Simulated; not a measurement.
# Se7VAs2K, PBE: a self-consistent calculation at fixed positions

Program: an electronic-structure code (development build), plane waves with its own PAW datasets. The cell is a known structure type with other elements put in, then strained and with its atoms displaced. It was generated, and needn't be a real material.

## Input

Lengths are in Å, energies in eV and positions fractional. Keys for the starting density, mixing and convergence are left out.

```yaml
crystal:
  lattice:
    - [4.430441, 5.123455, 0.110373]
    - [4.434852, -5.127395, -0.056886]
    - [0.945468, -0.109783, -6.667293]
  atoms:
    - { symbol: Se, position: [0.674831, 0.61579, 0.294054] }
    - { symbol: Se, position: [0.375753, 0.316827, 0.716564] }
    - { symbol: Se, position: [0.00296, 0.985474, 0.012355] }
    - { symbol: Se, position: [0.854814, 0.500402, 0.843969] }
    - { symbol: Se, position: [0.477955, 0.132755, 0.168603] }
    - { symbol: Se, position: [0.151268, 0.539252, 0.215116] }
    - { symbol: Se, position: [0.428748, 0.799705, 0.775195] }
    - { symbol: V, position: [0.517764, 0.516784, 0.005494] }
    - { symbol: As, position: [0.944889, 0.637842, 0.083265] }
    - { symbol: As, position: [0.348088, 0.059737, 0.896949] }
    - { symbol: K, position: [0.889386, 0.109523, 0.506129] }
kpoints:
  mp_grid: { grid: [3, 3, 3], shift: [0.0, 0.5, 0.5] }
magnetization:
  spin_polarized: false
scf:
  occupations: { method: fermi_dirac }
  lower_state_search: "off"
hamiltonian:
  pseudopotentials: { kind: paw }
  xc: pbe
basis:
  ecutwfc: 420
```

## Result

- Free energy: -52443.3207 eV per cell, -4767.5746 eV per atom (its zero depends on the PAW datasets)
- Energy extrapolated to zero smearing: -52443.1874 eV per cell
- Valence electrons: 164
- k-points at the start of the run: 14
- Spin: not polarised

Electrons near each atom are the smooth valence density's integral over a sphere (radii in Å: Se 1.40, V 1.40, As 1.40, K 1.40). The spheres may overlap, only waves up to 11 Å⁻¹ are summed, and the values aren't ionic charges.

| Atom | Electrons |
|---|---|
| Se 1 | 15.18 |
| Se 2 | 15.46 |
| Se 3 | 15.13 |
| Se 4 | 15.41 |
| Se 5 | 15.19 |
| Se 6 | 15.82 |
| Se 7 | 15.25 |
| V 8 | 12.14 |
| As 9 | 15.70 |
| As 10 | 15.18 |
| K 11 | 7.79 |

Long-wave Fourier components of the smooth valence density, as its integral over the cell times exp(-iG·r), in electrons:

| h k l | d, Å | Re | Im |
|---|---|---|---|
| 1 0 0 | 6.681 | -13.5 | -6.50 |
| 0 0 1 | 6.670 | 54.9 | -0.11 |
| 0 1 0 | 6.657 | -18.7 | 6.12 |
| 1 -1 0 | 5.123 | 7.80 | -32.3 |
| 0 1 1 | 5.032 | 8.82 | 22.0 |
| 1 0 1 | 4.924 | 17.2 | -22.8 |
| 1 0 -1 | 4.540 | -9.53 | 7.86 |
| 0 1 -1 | 4.446 | -11.3 | -3.43 |
| 1 1 0 | 4.393 | -20.2 | -4.95 |
| 1 -1 -1 | 4.129 | -0.62 | -31.5 |
| 1 -1 1 | 4.000 | -2.19 | -31.1 |
| 1 1 1 | 3.918 | 14.1 | 3.55 |
| 1 1 -1 | 3.461 | -28.7 | -6.01 |
| 2 0 0 | 3.341 | 30.9 | 34.3 |

This state isn't known to be the ground state.
